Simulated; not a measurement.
# Sb2TeS2, a composed functional: a self-consistent calculation at fixed positions

Program: an electronic-structure code (development build), plane waves with its own PAW datasets. The cell is a known structure type with other elements put in, then strained and with its atoms displaced. It was generated, and needn't be a real material.

## Input

Lengths are in Å, energies in eV and positions fractional. Keys for the starting density, mixing and convergence are left out.

```yaml
crystal:
  lattice:
    - [2.056493, 3.444438, -0.063653]
    - [-1.963358, 3.390666, -0.044774]
    - [-0.076185, -2.428044, 9.832435]
  atoms:
    - { symbol: Sb, position: [0.375574, 0.371549, 0.165424] }
    - { symbol: Sb, position: [0.620793, 0.580242, 0.78939] }
    - { symbol: Te, position: [0.214068, 0.20063, 0.614226] }
    - { symbol: S, position: [0.802311, 0.781713, 0.336582] }
    - { symbol: S, position: [0.01042, 0.967776, 0.978744] }
kpoints:
  mp_grid: { grid: [4, 4, 1], shift: [0, 0, 0] }
magnetization:
  spin_polarized: false
scf:
  occupations: { method: fermi_dirac }
hamiltonian:
  pseudopotentials: { kind: paw }
  xc: { exchange: pbe, correlation: pbe, exx: { coeff: 0.056 } }
basis:
  ecutwfc: 420
```

## Result

The hybrid ran on the mesh above. Its free energy and density were then corrected to a 5×5×2 mesh, by adding the change that a PBE run showed between the two meshes.

- Free energy: -21756.1895 eV per cell, -4351.2379 eV per atom (its zero depends on the PAW datasets)
- Valence electrons: 58
- k-points at the start of the run: 10
- Spin: not polarised

Electrons near each atom are the smooth valence density's integral over a sphere (radii in Å: Sb 1.40, Te 1.40, S 1.32). The spheres may overlap, only waves up to 11 Å⁻¹ are summed, and the values aren't ionic charges.

| Atom | Electrons |
|---|---|
| Sb 1 | 12.76 |
| Sb 2 | 12.98 |
| Te 3 | 14.09 |
| S 4 | 5.10 |
| S 5 | 5.21 |

Long-wave Fourier components of the smooth valence density, as its integral over the cell times exp(-iG·r), in electrons:

| h k l | d, Å | Re | Im |
|---|---|---|---|
| 0 0 1 | 9.792 | 1.85 | 7.38 |
| 0 0 2 | 4.896 | -12.2 | -12.1 |
| 1 0 0 | 3.471 | -7.46 | -7.51 |
| 1 0 -1 | 3.427 | -1.31 | 3.93 |
| 1 1 -1 | 3.405 | -10.2 | 6.36 |
| 0 1 0 | 3.398 | -8.28 | -8.41 |
| 0 1 -1 | 3.341 | -3.57 | 4.56 |
| 1 1 0 | 3.304 | -5.60 | -2.87 |
| 0 0 3 | 3.264 | -4.34 | 2.20 |
| 1 0 1 | 3.135 | -7.25 | 4.04 |
| 1 1 -2 | 3.134 | -5.44 | -6.05 |
| 0 1 1 | 3.094 | -6.46 | 3.35 |
| 1 0 -2 | 3.042 | 30.9 | -6.77 |
| 0 1 -2 | 2.969 | 30.8 | -2.46 |

This state isn't known to be the ground state.
